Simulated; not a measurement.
# Mn2N6C6Na2, a composed functional: a self-consistent calculation at fixed positions

Program: an electronic-structure code (development build), plane waves with its own PAW datasets. The cell is disordered. It was generated, and needn't be a real material.

## Input

Lengths are in Å, energies in eV and positions fractional. Keys for the starting density, mixing and convergence are left out.

```yaml
crystal:
  lattice:
    - [6.324665, 0.292814, -0.833866]
    - [-0.690614, 6.404648, 1.79103]
    - [0.629139, 0.012077, 6.361982]
  atoms:
    - { symbol: Mn, position: [0.607906, 0.803118, 0.469735] }
    - { symbol: Mn, position: [0.051581, 0.808216, 0.27225] }
    - { symbol: "N", position: [0.760447, 0.00712, 0.7657] }
    - { symbol: "N", position: [0.482153, 0.181206, 0.198206] }
    - { symbol: "N", position: [0.901971, 0.579104, 0.685122] }
    - { symbol: "N", position: [0.541994, 0.677809, 0.113256] }
    - { symbol: "N", position: [0.228927, 0.99704, 0.552059] }
    - { symbol: "N", position: [0.079501, 0.822322, 0.856578] }
    - { symbol: C, position: [0.833954, 0.597224, 0.009845] }
    - { symbol: C, position: [0.431145, 0.90056, 0.832116] }
    - { symbol: C, position: [0.238393, 0.668783, 0.65809] }
    - { symbol: C, position: [0.201048, 0.550405, 0.075749] }
    - { symbol: C, position: [0.503537, 0.211282, 0.534137] }
    - { symbol: C, position: [0.72043, 0.236297, 0.946274] }
    - { symbol: Na, position: [0.913698, 0.249611, 0.356684] }
    - { symbol: Na, position: [0.190349, 0.237346, 0.8487] }
kpoints:
  mp_grid: { grid: [3, 3, 3], shift: [0.0, 0.5, 0.5] }
magnetization:
  spin_polarized: false
scf:
  occupations: { method: cold, width: 0.0258 }
  lower_state_search: "off"
hamiltonian:
  pseudopotentials: { kind: paw }
  xc:
    exchange: { pbe: { weight: 1.0, kappa: 1.263, mu: 0.1569 } }
    correlation: pbesol
basis:
  ecutwfc: 420
```

## Result

- Free energy: -14457.1962 eV per cell, -903.5748 eV per atom (its zero depends on the PAW datasets)
- Energy extrapolated to zero smearing: -14457.1955 eV per cell
- Valence electrons: 102
- k-points at the start of the run: 14
- Spin: not polarised

Electrons near each atom are the smooth valence density's integral over a sphere (radii in Å: Mn 1.40, N 1.02, C 1.06, Na 1.40). The spheres may overlap, only waves up to 11 Å⁻¹ are summed, and the values aren't ionic charges.

| Atom | Electrons |
|---|---|
| Mn 1 | 13.61 |
| Mn 2 | 13.69 |
| N 3 | 4.21 |
| N 4 | 4.19 |
| N 5 | 4.21 |
| N 6 | 4.19 |
| N 7 | 4.28 |
| N 8 | 4.25 |
| C 9 | 2.98 |
| C 10 | 2.98 |
| C 11 | 3.03 |
| C 12 | 2.98 |
| C 13 | 2.94 |
| C 14 | 2.91 |
| Na 15 | 8.18 |
| Na 16 | 8.17 |

Long-wave Fourier components of the smooth valence density, as its integral over the cell times exp(-iG·r), in electrons:

| h k l | d, Å | Re | Im |
|---|---|---|---|
| 0 1 0 | 6.434 | 13.0 | 16.6 |
| 1 0 0 | 6.358 | 7.62 | 0.31 |
| 0 0 1 | 6.176 | -7.08 | -3.36 |
| 0 1 1 | 5.166 | -3.19 | -6.90 |
| 1 -1 0 | 4.736 | -3.07 | -2.65 |
| 1 0 -1 | 4.449 | 0.09 | -3.92 |
| 1 0 1 | 4.411 | 9.16 | -10.2 |
| 1 1 0 | 4.336 | -5.87 | -0.82 |
| 1 -1 -1 | 4.172 | 5.42 | -7.15 |
| 0 1 -1 | 3.975 | -15.4 | -8.40 |
| 1 1 1 | 3.865 | 7.51 | -3.19 |
| 1 -1 1 | 3.447 | -2.97 | -5.24 |
| 1 1 -1 | 3.299 | 0.36 | 17.9 |
| 0 2 0 | 3.217 | -29.5 | 2.24 |

This state isn't known to be the ground state.
